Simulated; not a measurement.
# Cu2S2Fe2O, PBE: a self-consistent calculation at fixed positions

Program: an electronic-structure code (development build), plane waves with its own PAW datasets. The cell is a crystal's, with a point defect. It was generated, and needn't be a real material.

## Input

Lengths are in Å, energies in eV and positions fractional. Keys for the starting density, mixing and convergence are left out.

```yaml
crystal:
  lattice:
    - [3.729297, 0.031449, 0.017019]
    - [0.031449, 3.724618, 0.021636]
    - [0.038496, 0.04894, 8.445468]
  atoms:
    - { symbol: Cu, position: [0.776962, 0.27278, 0.494577] }
    - { symbol: Cu, position: [0.233499, 0.742824, 0.510149] }
    - { symbol: S, position: [0.246777, 0.21465, 0.358569] }
    - { symbol: S, position: [0.759421, 0.758521, 0.664295] }
    - { symbol: Fe, position: [0.237843, 0.745496, 0.99704] }
    - { symbol: Fe, position: [0.736403, 0.207615, 0.003875] }
    - { symbol: O, position: [0.759515, 0.743324, 0.086268] }
kpoints:
  mp_grid: { grid: [5, 5, 2], shift: [0.5, 0.0, 0.0] }
magnetization:
  spin_polarized: false
scf:
  occupations: { method: fermi_dirac, width: 0.1162 }
  lower_state_search: "off"
hamiltonian:
  pseudopotentials: { kind: paw }
  xc: pbe
basis:
  ecutwfc: 420
```

## Result

- Free energy: -24578.4774 eV per cell, -3511.2111 eV per atom (its zero depends on the PAW datasets)
- Energy extrapolated to zero smearing: -24578.1797 eV per cell
- Valence electrons: 88
- k-points at the start of the run: 26
- Spin: not polarised

Electrons near each atom are the smooth valence density's integral over a sphere (radii in Å: Cu 1.40, S 1.32, Fe 1.40, O 0.95). The spheres may overlap, only waves up to 11 Å⁻¹ are summed, and the values aren't ionic charges.

| Atom | Electrons |
|---|---|
| Cu 1 | 19.09 |
| Cu 2 | 19.09 |
| S 3 | 5.55 |
| S 4 | 5.36 |
| Fe 5 | 15.51 |
| Fe 6 | 15.64 |
| O 7 | 5.62 |

Long-wave Fourier components of the smooth valence density, as its integral over the cell times exp(-iG·r), in electrons:

| h k l | d, Å | Re | Im |
|---|---|---|---|
| 0 0 1 | 8.445 | -7.30 | -2.08 |
| 0 0 2 | 4.222 | 58.6 | -5.22 |
| 1 0 0 | 3.729 | 4.79 | 4.63 |
| 0 1 0 | 3.724 | 0.81 | 5.47 |
| 1 0 1 | 3.422 | -4.87 | 4.44 |
| 0 1 1 | 3.422 | 0.48 | 4.26 |
| 1 0 -1 | 3.400 | -3.52 | 4.38 |
| 0 1 -1 | 3.393 | 9.64 | 4.89 |
| 0 0 3 | 2.815 | -1.82 | -4.07 |
| 0 1 2 | 2.809 | 9.53 | 2.04 |
| 1 0 2 | 2.808 | 9.98 | 0.95 |
| 1 0 -2 | 2.783 | -2.30 | 1.41 |
| 0 1 -2 | 2.777 | -9.85 | 1.33 |
| 1 1 0 | 2.657 | 38.8 | 2.37 |

This state isn't known to be the ground state.
